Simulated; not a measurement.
# O3TiLa, r2SCAN with spin-orbit coupling: a self-consistent calculation at fixed positions

Program: an electronic-structure code (development build), plane waves with its own PAW datasets. The cell is strained, with displaced atoms. It was generated, and needn't be a real material.

## Input

Lengths are in Å, energies in eV and positions fractional. Keys for the starting density, mixing and convergence are left out.

```yaml
crystal:
  lattice:
    - [3.904497, -0.033288, 0.049931]
    - [-0.033288, 3.9167, -0.017557]
    - [0.049931, -0.017557, 3.893196]
  atoms:
    - { symbol: O, position: [0.503817, 0.488857, 0.004654] }
    - { symbol: O, position: [0.002363, 0.478181, 0.498197] }
    - { symbol: O, position: [0.478888, 0.002004, 0.489806] }
    - { symbol: Ti, position: [0.488637, 0.506019, 0.488633], spin: 1, spin_axis: [0.01282, -0.00451, 0.99991] }
    - { symbol: La, position: [0.9953, 0.998464, 0.000926] }
kpoints:
  mp_grid: { grid: [5, 5, 5], shift: [0.5, 0.0, 0.5] }
magnetization:
  noncollinear: true
  spin_orbit: true
scf:
  occupations: { method: fermi_dirac }
hamiltonian:
  pseudopotentials: { kind: paw_fr }
  xc: r2scan
basis:
  ecutwfc: 500
```

## Result

- Free energy: -10469.4282 eV per cell, -2093.8856 eV per atom (its zero depends on the PAW datasets)
- Energy extrapolated to zero smearing: -10469.3971 eV per cell
- Valence electrons: 41
- k-points at the start of the run: 125
- Spin: spinor wavefunctions, with every site's spin moment under 0.01 μB

Electrons near each atom are the smooth valence density's integral over a sphere (radii in Å: O 0.95, Ti 1.40, La 1.40). The spheres may overlap, only waves up to 11 Å⁻¹ are summed, and the values aren't ionic charges.

| Atom | Electrons |
|---|---|
| O 1 | 5.80 |
| O 2 | 5.80 |
| O 3 | 5.80 |
| Ti 4 | 12.27 |
| La 5 | 8.13 |

Long-wave Fourier components of the smooth valence density, as its integral over the cell times exp(-iG·r), in electrons:

| h k l | d, Å | Re | Im |
|---|---|---|---|
| 0 1 0 | 3.916 | -7.97 | -0.75 |
| 1 0 0 | 3.903 | -7.98 | -1.08 |
| 0 0 1 | 3.892 | -8.01 | -1.19 |
| 1 0 1 | 2.792 | 5.90 | 2.17 |
| 1 -1 0 | 2.788 | 6.07 | 0.44 |
| 0 1 -1 | 2.773 | 5.94 | -0.25 |
| 0 1 1 | 2.749 | 5.85 | 0.48 |
| 1 1 0 | 2.741 | 5.92 | -0.48 |
| 1 0 -1 | 2.722 | 5.78 | 0.50 |
| 1 -1 1 | 2.293 | 7.44 | -1.20 |
| 1 1 1 | 2.254 | 7.22 | 0.67 |
| 1 -1 -1 | 2.241 | 7.14 | -0.68 |
| 1 1 -1 | 2.229 | 7.11 | 1.16 |
| 0 2 0 | 1.958 | 14.7 | 0.82 |

This state isn't known to be the ground state.
